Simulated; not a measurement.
# NCH3, r2SCAN: a self-consistent calculation at fixed positions

Program: an electronic-structure code (development build), plane waves with its own PAW datasets. The system is an isolated atom, molecule or cluster in a periodic box.

## Input

Lengths are in Å, energies in eV and positions fractional. Keys for the starting density, mixing and convergence are left out.

```yaml
crystal:
  lattice:
    - [11.010981, 0.0, 0.0]
    - [0.0, 11.385843, 0.0]
    - [0.0, 0.0, 10.558884]
  atoms:
    - { symbol: "N", position: [0.57043837, 0.588594213, 0.53180845], spin: 2.0 }
    - { symbol: C, position: [0.513302007, 0.465119427, 0.525476682] }
    - { symbol: H, position: [0.515895831, 0.443709168, 0.426730406] }
    - { symbol: H, position: [0.57062936, 0.411405787, 0.573269594] }
    - { symbol: H, position: [0.42937064, 0.473966662, 0.559730152] }
kpoints:
  mp_grid: { grid: [1, 1, 1], shift: [0.0, 0.0, 0.0] }
magnetization:
  spin_polarized: true
scf:
  occupations: { method: gaussian, width: 0.0982 }
hamiltonian:
  pseudopotentials: { kind: paw }
  xc: r2scan
basis:
  ecutwfc: 500
```

## Result

- Free energy: -681.2457 eV per cell, -136.2491 eV per atom (its zero depends on the PAW datasets)
- Energy extrapolated to zero smearing: -681.2457 eV per cell
- Valence electrons: 12
- k-points at the start of the run: 1
- Spin: collinear
- Total spin moment of the cell: about 2.0 μB

Electrons near each atom are the smooth valence density's integral over a sphere (radii in Å: N 1.02, C 1.06, H 0.66). The spheres may overlap, only waves up to 11 Å⁻¹ are summed, and the values aren't ionic charges. The spin moments are the program's own, from other spheres that don't overlap.

| Atom | Electrons | Spin moment, μB |
|---|---|---|
| N 1 | 4.47 | 1.09 |
| C 2 | 4.79 | -0.01 |
| H 3 | 0.89 | 0.02 |
| H 4 | 0.97 | 0.02 |
| H 5 | 1.00 | 0.02 |

Long-wave Fourier components of the smooth valence density, as its integral over the cell times exp(-iG·r), in electrons:

| h k l | d, Å | Re | Im |
|---|---|---|---|
| 0 1 0 | 11.386 | -10.5 | 0.89 |
| 1 0 0 | 11.011 | -10.9 | 2.57 |
| 0 0 1 | 10.559 | -11.1 | 1.93 |
| 1 1 0 | 7.915 | 8.65 | -2.74 |
| 1 -1 0 | 7.915 | 10.5 | -1.43 |
| 0 1 1 | 7.742 | 9.49 | -2.56 |
| 0 1 -1 | 7.742 | 10.0 | 0.77 |
| 1 0 1 | 7.621 | 9.67 | -4.11 |
| 1 0 -1 | 7.621 | 10.6 | -0.69 |
| 1 1 1 | 6.333 | -7.44 | 3.93 |
| 1 1 -1 | 6.333 | -8.60 | 1.31 |
| 1 -1 1 | 6.333 | -9.62 | 2.91 |
| 1 -1 -1 | 6.333 | -9.89 | -0.35 |
| 0 2 0 | 5.693 | 6.80 | -1.01 |

This state isn't known to be the ground state.
